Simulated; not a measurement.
# Bi4O4Cl4, PBE: a self-consistent calculation at fixed positions

Program: an electronic-structure code (development build), plane waves with its own PAW datasets. The cell is a slab in vacuum. It was generated, and needn't be a real material.

## Input

Lengths are in Å, energies in eV and positions fractional. Keys for the starting density, mixing and convergence are left out.

```yaml
crystal:
  lattice:
    - [3.925888, 0.0, 0.0]
    - [-0.170499, 8.004526, 0.0]
    - [0.0, 0.0, 15.52008]
  atoms:
    - { symbol: Bi, position: [0.50531, 0.179457, 0.047459] }
    - { symbol: Bi, position: [0.473938, 0.174991, 0.296862] }
    - { symbol: Bi, position: [0.959544, 0.848694, 0.189469] }
    - { symbol: Bi, position: [0.020065, 0.833444, 0.434179] }
    - { symbol: O, position: [0.967648, 0.993118, 0.062373] }
    - { symbol: O, position: [0.92876, 0.014426, 0.30901] }
    - { symbol: O, position: [0.500039, 0.995203, 0.197588] }
    - { symbol: O, position: [0.422458, 0.010206, 0.421333] }
    - { symbol: Cl, position: [0.469004, 0.654601, 0.059759] }
    - { symbol: Cl, position: [0.528106, 0.667257, 0.310426] }
    - { symbol: Cl, position: [0.015865, 0.365395, 0.199266] }
    - { symbol: Cl, position: [0.9731, 0.356238, 0.429459] }
kpoints:
  mp_grid: { grid: [5, 3, 1], shift: [0.0, 0.5, 0.0] }
magnetization:
  spin_polarized: false
scf:
  occupations: { method: fermi_dirac }
  lower_state_search: "off"
hamiltonian:
  pseudopotentials: { kind: paw }
  xc: pbe
basis:
  ecutwfc: 420
```

## Result

- Free energy: -56172.9209 eV per cell, -4681.0767 eV per atom (its zero depends on the PAW datasets)
- Energy extrapolated to zero smearing: -56172.8720 eV per cell
- Valence electrons: 112
- k-points at the start of the run: 8
- Spin: not polarised

Electrons near each atom are the smooth valence density's integral over a sphere (radii in Å: Bi 1.40, O 0.95, Cl 1.28). The spheres may overlap, only waves up to 11 Å⁻¹ are summed, and the values aren't ionic charges.

| Atom | Electrons |
|---|---|
| Bi 1 | 12.41 |
| Bi 2 | 12.69 |
| Bi 3 | 12.65 |
| Bi 4 | 12.55 |
| O 5 | 5.46 |
| O 6 | 5.63 |
| O 7 | 5.68 |
| O 8 | 5.54 |
| Cl 9 | 6.11 |
| Cl 10 | 6.16 |
| Cl 11 | 6.14 |
| Cl 12 | 6.11 |

Long-wave Fourier components of the smooth valence density, as the integral over the cell of the density times exp(-iG·r), in electrons:

| h k l | d, Å | Re | Im |
|---|---|---|---|
| 0 0 1 | 15.520 | 1.54 | -72.1 |
| 0 1 0 | 8.005 | 34.1 | -0.95 |
| 0 0 2 | 7.760 | -3.17 | 2.87 |
| 0 1 1 | 7.114 | 0.31 | -29.7 |
| 0 1 -1 | 7.114 | 0.79 | 15.8 |
| 0 1 2 | 5.572 | -1.80 | 1.21 |
| 0 1 -2 | 5.572 | -2.96 | -0.01 |
| 0 0 3 | 5.173 | 5.47 | -18.1 |
| 0 1 3 | 4.345 | 4.95 | -19.2 |
| 0 1 -3 | 4.345 | -2.69 | -9.11 |
| 0 2 0 | 4.002 | -5.68 | 2.24 |
| 1 0 0 | 3.925 | -0.21 | 1.05 |
| 0 0 4 | 3.880 | 7.73 | 0.59 |
| 0 2 1 | 3.876 | 1.73 | -10.9 |

This state isn't known to be the ground state.
